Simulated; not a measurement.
# DyO2, PBE +U: a self-consistent calculation at fixed positions

Program: an electronic-structure code (development build), plane waves with its own PAW datasets. The cell is a known structure type with other elements put in, then strained and with its atoms displaced. It was generated, and needn't be a real material.

## Input

Lengths are in Å, energies in eV and positions fractional. Keys for the starting density, mixing and convergence are left out.

```yaml
crystal:
  lattice:
    - [-0.003517, 2.824135, 2.822041]
    - [2.82209, 0.00311, 2.815415]
    - [2.837927, 2.833346, -0.012728]
  atoms:
    - { symbol: Dy, position: [0.979036, 0.990392, 0.009678], spin: 5.0 }
    - { symbol: O, position: [0.266954, 0.269462, 0.242859] }
    - { symbol: O, position: [0.762787, 0.746677, 0.739903] }
kpoints:
  mp_grid: { grid: [6, 6, 6], shift: [0.0, 0.5, 0.5] }
magnetization:
  spin_polarized: true
scf:
  occupations: { method: fermi_dirac, width: 0.0721 }
hamiltonian:
  pseudopotentials: { kind: paw }
  xc: pbe
  hubbard:
    sites: [{ species: Dy, l: f, u_eff: 2.02 }]
    projectors: all-electron-ortho-atomic
basis:
  ecutwfc: 420
```

## Result

- Free energy: -11742.6398 eV per cell, -3914.2133 eV per atom (its zero depends on the PAW datasets)
- Energy extrapolated to zero smearing: -11742.6179 eV per cell
- Valence electrons: 32
- k-points at the start of the run: 108
- Spin: collinear
- Total spin moment of the cell: about 6.0 μB

Electrons near each atom are the smooth valence density's integral over a sphere (radii in Å: Dy 1.40, O 0.95). The spheres may overlap, only waves up to 11 Å⁻¹ are summed, and the values aren't ionic charges. The spin moments are the program's own, from other spheres that don't overlap.

| Atom | Electrons | Spin moment, μB |
|---|---|---|
| Dy 1 | 17.60 | 4.99 |
| O 2 | 5.55 | 0.45 |
| O 3 | 5.54 | 0.46 |

Eigenvalues of the Hubbard occupation matrices (spin up; spin down):

- Dy 1 4f: 1.00 1.00 1.00 1.00 1.00 1.00 1.00; 0.01 0.02 0.02 0.02 0.10 0.92 0.94

Long-wave Fourier components of the smooth valence density, as its integral over the cell times exp(-iG·r), in electrons:

| h k l | d, Å | Re | Im |
|---|---|---|---|
| 0 0 1 | 3.280 | 13.1 | -0.81 |
| 1 0 0 | 3.266 | 13.0 | 1.76 |
| 1 1 1 | 3.260 | 14.0 | 1.66 |
| 0 1 0 | 3.256 | 12.5 | 0.83 |
| 0 1 1 | 2.832 | 3.33 | -0.04 |
| 1 0 1 | 2.827 | 3.28 | 1.19 |
| 1 1 0 | 2.825 | 3.22 | 3.54 |
| 1 0 -1 | 2.007 | 14.3 | 0.75 |
| 1 1 2 | 2.005 | 14.5 | 0.38 |
| 0 1 -1 | 2.001 | 14.3 | 0.40 |
| 1 -1 0 | 1.996 | 14.4 | 0.34 |
| 2 1 1 | 1.996 | 14.0 | 1.12 |
| 1 2 1 | 1.993 | 14.1 | 0.79 |
| 0 1 2 | 1.712 | 7.25 | -0.36 |

This state isn't known to be the ground state. An open f shell has many self-consistent states, and a run often ends in a higher one.
